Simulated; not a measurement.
# F6NdVRb2, r2SCAN: a self-consistent calculation at fixed positions

Program: an electronic-structure code (development build), plane waves with its own PAW datasets. The cell is a known structure type with other elements put in, at an estimated volume. It was generated, and needn't be a real material.

## Input

Lengths are in Å, energies in eV and positions fractional. Keys for the starting density, mixing and convergence are left out.

```yaml
crystal:
  lattice:
    - [0.0, 4.341948, 4.341948]
    - [4.341948, 0.0, 4.341948]
    - [4.341948, 4.341948, 0.0]
  atoms:
    - { symbol: F, position: [0.77, 0.23, 0.23] }
    - { symbol: F, position: [0.23, 0.77, 0.23] }
    - { symbol: F, position: [0.23, 0.77, 0.77] }
    - { symbol: F, position: [0.77, 0.23, 0.77] }
    - { symbol: F, position: [0.23, 0.23, 0.77] }
    - { symbol: F, position: [0.77, 0.77, 0.23] }
    - { symbol: Nd, position: [0.5, 0.5, 0.5] }
    - { symbol: V, position: [0.0, 0.0, 0.0] }
    - { symbol: Rb, position: [0.25, 0.25, 0.25] }
    - { symbol: Rb, position: [0.75, 0.75, 0.75] }
kpoints:
  mp_grid: { grid: [4, 4, 4], shift: [0.0, 0.0, 0.0] }
magnetization:
  spin_polarized: false
scf:
  occupations: { method: methfessel_paxton, width: 0.2136 }
  lower_state_search: standard
hamiltonian:
  pseudopotentials: { kind: paw }
  xc: r2scan
basis:
  ecutwfc: 500
```

## Result

- Free energy: -21685.7684 eV per cell, -2168.5768 eV per atom (its zero depends on the PAW datasets)
- Energy extrapolated to zero smearing: -21685.7396 eV per cell
- Valence electrons: 87
- k-points at the start of the run: 8
- Spin: not polarised

Electrons near each atom are the smooth valence density's integral over a sphere (radii in Å: F 0.96, Nd 1.40, V 1.40, Rb 1.40). The spheres may overlap, only waves up to 11 Å⁻¹ are summed, and the values aren't ionic charges.

| Atom | Electrons |
|---|---|
| F 1 | 6.77 |
| F 2 | 6.77 |
| F 3 | 6.77 |
| F 4 | 6.77 |
| F 5 | 6.77 |
| F 6 | 6.77 |
| Nd 7 | 11.74 |
| V 8 | 12.81 |
| Rb 9 | 7.46 |
| Rb 10 | 7.46 |

Long-wave Fourier components of the smooth valence density, as its integral over the cell times exp(-iG·r), in electrons:

| h k l | d, Å | Re | Im |
|---|---|---|---|
| 0 0 1 | 5.014 | 5.42 | 0.00 |
| 0 1 0 | 5.014 | 5.42 | 0.00 |
| 1 0 0 | 5.014 | 5.42 | 0.00 |
| 1 1 1 | 5.014 | 5.42 | 0.00 |
| 0 1 1 | 4.342 | 20.9 | 0.00 |
| 1 0 1 | 4.342 | 20.9 | 0.00 |
| 1 1 0 | 4.342 | 20.9 | 0.00 |
| 0 1 -1 | 3.070 | 13.5 | 0.00 |
| 1 0 -1 | 3.070 | 13.5 | 0.00 |
| 1 1 2 | 3.070 | 13.5 | 0.00 |
| 1 2 1 | 3.070 | 13.5 | 0.00 |
| 1 -1 0 | 3.070 | 13.5 | 0.00 |
| 2 1 1 | 3.070 | 13.5 | 0.00 |
| 0 1 2 | 2.618 | 0.77 | 0.00 |

This state isn't known to be the ground state.
